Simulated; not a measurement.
# Tl2S3Cr2Se, r2SCAN: a self-consistent calculation at fixed positions

Program: an electronic-structure code (development build), plane waves with its own PAW datasets. The cell is a crystal's, with a point defect. It was generated, and needn't be a real material.

## Input

Lengths are in Å, energies in eV and positions fractional. Keys for the starting density, mixing and convergence are left out.

```yaml
crystal:
  lattice:
    - [5.207283, 3.061533, 0.089813]
    - [-1.761309, 3.105783, -0.0184]
    - [1.847502, 1.041142, 7.305865]
  atoms:
    - { symbol: Tl, position: [0.311927, 0.488182, 0.487607] }
    - { symbol: Tl, position: [0.807992, 0.967997, 0.522735] }
    - { symbol: S, position: [0.110064, 0.485009, 0.170927] }
    - { symbol: S, position: [0.629514, 0.977723, 0.164045] }
    - { symbol: Cr, position: [0.002649, 0.975651, 0.999793] }
    - { symbol: Cr, position: [0.49864, 0.503512, 0.014276] }
    - { symbol: S, position: [0.396754, 0.987314, 0.814816] }
    - { symbol: Se, position: [0.895426, 0.48844, 0.819021] }
kpoints:
  mp_grid: { grid: [3, 5, 3], shift: [0.0, 0.5, 0.5] }
magnetization:
  spin_polarized: false
scf:
  occupations: { method: cold, width: 0.023 }
  lower_state_search: "off"
hamiltonian:
  pseudopotentials: { kind: paw }
  xc: r2scan
basis:
  ecutwfc: 500
```

## Result

- Free energy: -37879.9931 eV per cell, -4734.9991 eV per atom (its zero depends on the PAW datasets)
- Energy extrapolated to zero smearing: -37879.9932 eV per cell
- Valence electrons: 88
- k-points at the start of the run: 23
- Spin: not polarised

Electrons near each atom are the smooth valence density's integral over a sphere (radii in Å: Tl 1.40, S 1.32, Cr 1.40, Se 1.40). The spheres may overlap, only waves up to 11 Å⁻¹ are summed, and the values aren't ionic charges.

| Atom | Electrons |
|---|---|
| Tl 1 | 11.22 |
| Tl 2 | 11.24 |
| S 3 | 5.45 |
| S 4 | 5.51 |
| Cr 5 | 13.63 |
| Cr 6 | 13.50 |
| S 7 | 5.38 |
| Se 8 | 15.28 |

Long-wave Fourier components of the smooth valence density, as its integral over the cell times exp(-iG·r), in electrons:

| h k l | d, Å | Re | Im |
|---|---|---|---|
| 0 0 1 | 7.273 | 16.6 | 8.79 |
| 1 0 0 | 5.775 | 7.59 | 5.98 |
| 1 0 1 | 5.351 | -3.43 | 10.6 |
| 1 0 -1 | 3.989 | 9.81 | -5.36 |
| 0 0 2 | 3.637 | 22.9 | 2.99 |
| 1 0 2 | 3.588 | -5.25 | 2.06 |
| 0 1 0 | 3.570 | -8.92 | 2.40 |
| 0 1 -1 | 3.218 | -3.80 | 5.68 |
| 0 1 1 | 3.191 | -2.98 | -4.42 |
| 1 1 0 | 3.061 | 7.56 | 8.95 |
| 1 -1 0 | 3.012 | 10.7 | 7.42 |
| 2 0 1 | 3.003 | 13.6 | -5.07 |
| 1 1 1 | 2.982 | 19.4 | -20.7 |
| 1 -1 1 | 2.958 | 15.3 | -22.0 |

This state isn't known to be the ground state.
